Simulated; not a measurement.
# Ti2, r2SCAN +U: a self-consistent calculation at fixed positions

Program: an electronic-structure code (development build), plane waves with its own PAW datasets. The cell is a known structure type with other elements put in, at an estimated volume. It was generated, and needn't be a real material.

## Input

Lengths are in Å, energies in eV and positions fractional. Keys for the starting density, mixing and convergence are left out.

```yaml
crystal:
  lattice:
    - [1.394581, 2.415482, 0.0]
    - [-1.394581, 2.415482, 0.0]
    - [0.0, 0.0, 4.365607]
  atoms:
    - { symbol: Ti, position: [0.33333, 0.33334, 0.25] }
    - { symbol: Ti, position: [0.66666, 0.66667, 0.75] }
kpoints:
  mp_grid: { grid: [7, 7, 4], shift: [0.0, 0.0, 0.5] }
magnetization:
  spin_polarized: false
scf:
  occupations: { method: fermi_dirac }
  lower_state_search: "off"
hamiltonian:
  pseudopotentials: { kind: paw }
  xc: r2scan
  hubbard: { projectors: atomic, sites: [{ species: Ti, l: d, u_eff: 4.04 }] }
basis:
  ecutwfc: 500
```

## Result

- Free energy: -4998.5467 eV per cell, -2499.2734 eV per atom (its zero depends on the PAW datasets)
- Energy extrapolated to zero smearing: -4998.5096 eV per cell
- Valence electrons: 24
- k-points at the start of the run: 16
- Spin: not polarised

Electrons near each atom are the smooth valence density's integral over a sphere (radii in Å: Ti 1.40). The spheres may overlap, only waves up to 11 Å⁻¹ are summed, and the values aren't ionic charges.

| Atom | Electrons |
|---|---|
| Ti 1 | 11.27 |
| Ti 2 | 11.27 |

Eigenvalues of the Hubbard occupation matrices (for one spin):

- Ti 1 3d: 0.38 0.38 0.44 0.44 0.49
- Ti 2 3d: 0.38 0.38 0.44 0.44 0.49

Long-wave Fourier components of the smooth valence density, as its integral over the cell times exp(-iG·r), in electrons:

| h k l | d, Å | Re | Im |
|---|---|---|---|
| 1 1 0 | 2.416 | -5.98 | 0.00 |
| 0 1 0 | 2.416 | -5.98 | 0.00 |
| 1 0 0 | 2.416 | -5.98 | 0.00 |
| 0 0 2 | 2.183 | -10.7 | 0.00 |
| 0 1 1 | 2.114 | -8.83 | 0.00 |
| 0 1 -1 | 2.114 | 8.83 | 0.00 |
| 1 1 1 | 2.114 | 8.83 | 0.00 |
| 1 1 -1 | 2.114 | -8.83 | 0.00 |
| 1 0 1 | 2.114 | -8.83 | 0.00 |
| 1 0 -1 | 2.114 | 8.83 | 0.00 |
| 0 1 2 | 1.619 | 3.58 | 0.00 |
| 0 1 -2 | 1.619 | 3.58 | 0.00 |
| 1 1 2 | 1.619 | 3.58 | 0.00 |
| 1 1 -2 | 1.619 | 3.58 | 0.00 |

This state isn't known to be the ground state.
